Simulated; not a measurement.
# Ce4Sb4Au4, PBE: a self-consistent calculation at fixed positions

Program: an electronic-structure code (development build), plane waves with its own PAW datasets. The cell is strained, with displaced atoms. It was generated, and needn't be a real material.

## Input

Lengths are in Å, energies in eV and positions fractional. Keys for the starting density, mixing and convergence are left out.

```yaml
crystal:
  lattice:
    - [4.579171, 0.036454, 0.059723]
    - [-2.25801, 3.979203, -0.05377]
    - [0.215318, -0.099532, 15.849723]
  atoms:
    - { symbol: Ce, position: [0.007715, 0.987614, 0.009754] }
    - { symbol: Ce, position: [0.9989, 0.005533, 0.496761] }
    - { symbol: Sb, position: [0.34806, 0.712431, 0.101471] }
    - { symbol: Sb, position: [0.637191, 0.318998, 0.600604] }
    - { symbol: Sb, position: [0.250796, 0.6084, 0.399707] }
    - { symbol: Sb, position: [0.692659, 0.321636, 0.886592] }
    - { symbol: Au, position: [0.698771, 0.372064, 0.165941] }
    - { symbol: Au, position: [0.318533, 0.61526, 0.672261] }
    - { symbol: Au, position: [0.677825, 0.373612, 0.337681] }
    - { symbol: Au, position: [0.343284, 0.620665, 0.844326] }
    - { symbol: Ce, position: [0.984619, 0.023671, 0.248055] }
    - { symbol: Ce, position: [0.009617, 0.027049, 0.758568] }
kpoints:
  mp_grid: { grid: [5, 5, 2], shift: [0.0, 0.5, 0.0] }
magnetization:
  spin_polarized: false
scf:
  occupations: { method: fermi_dirac }
  lower_state_search: "off"
hamiltonian:
  pseudopotentials: { kind: paw }
  xc: pbe
basis:
  ecutwfc: 420
```

## Result

- Free energy: -104845.2398 eV per cell, -8737.1033 eV per atom (its zero depends on the PAW datasets)
- Energy extrapolated to zero smearing: -104844.7427 eV per cell
- Valence electrons: 184
- k-points at the start of the run: 26
- Spin: not polarised

Electrons near each atom are the smooth valence density's integral over a sphere (radii in Å: Ce 1.40, Sb 1.40, Au 1.40). The spheres may overlap, only waves up to 11 Å⁻¹ are summed, and the values aren't ionic charges.

| Atom | Electrons |
|---|---|
| Ce 1 | 9.40 |
| Ce 2 | 9.43 |
| Sb 3 | 13.32 |
| Sb 4 | 13.25 |
| Sb 5 | 13.38 |
| Sb 6 | 13.31 |
| Au 7 | 18.03 |
| Au 8 | 18.01 |
| Au 9 | 18.06 |
| Au 10 | 18.10 |
| Ce 11 | 9.42 |
| Ce 12 | 9.47 |

Long-wave Fourier components of the smooth valence density, as its integral over the cell times exp(-iG·r), in electrons:

| h k l | d, Å | Re | Im |
|---|---|---|---|
| 0 0 1 | 15.845 | 1.24 | -0.13 |
| 0 0 2 | 7.922 | -18.9 | 2.55 |
| 0 0 3 | 5.282 | -4.56 | -3.17 |
| 1 0 0 | 4.000 | -15.1 | 0.14 |
| 0 1 0 | 3.997 | -34.7 | -5.34 |
| 0 0 4 | 3.961 | -41.7 | -1.06 |
| 1 -1 0 | 3.945 | -17.5 | 2.31 |
| 1 0 1 | 3.894 | 19.2 | -4.06 |
| 0 1 -1 | 3.887 | 16.0 | 6.20 |
| 0 1 1 | 3.864 | -6.52 | 4.49 |
| 1 0 -1 | 3.863 | -23.9 | 7.83 |
| 1 -1 1 | 3.855 | -26.2 | 7.10 |
| 1 -1 -1 | 3.802 | 21.9 | -1.57 |
| 1 0 2 | 3.596 | 6.70 | 1.58 |

This state isn't known to be the ground state.
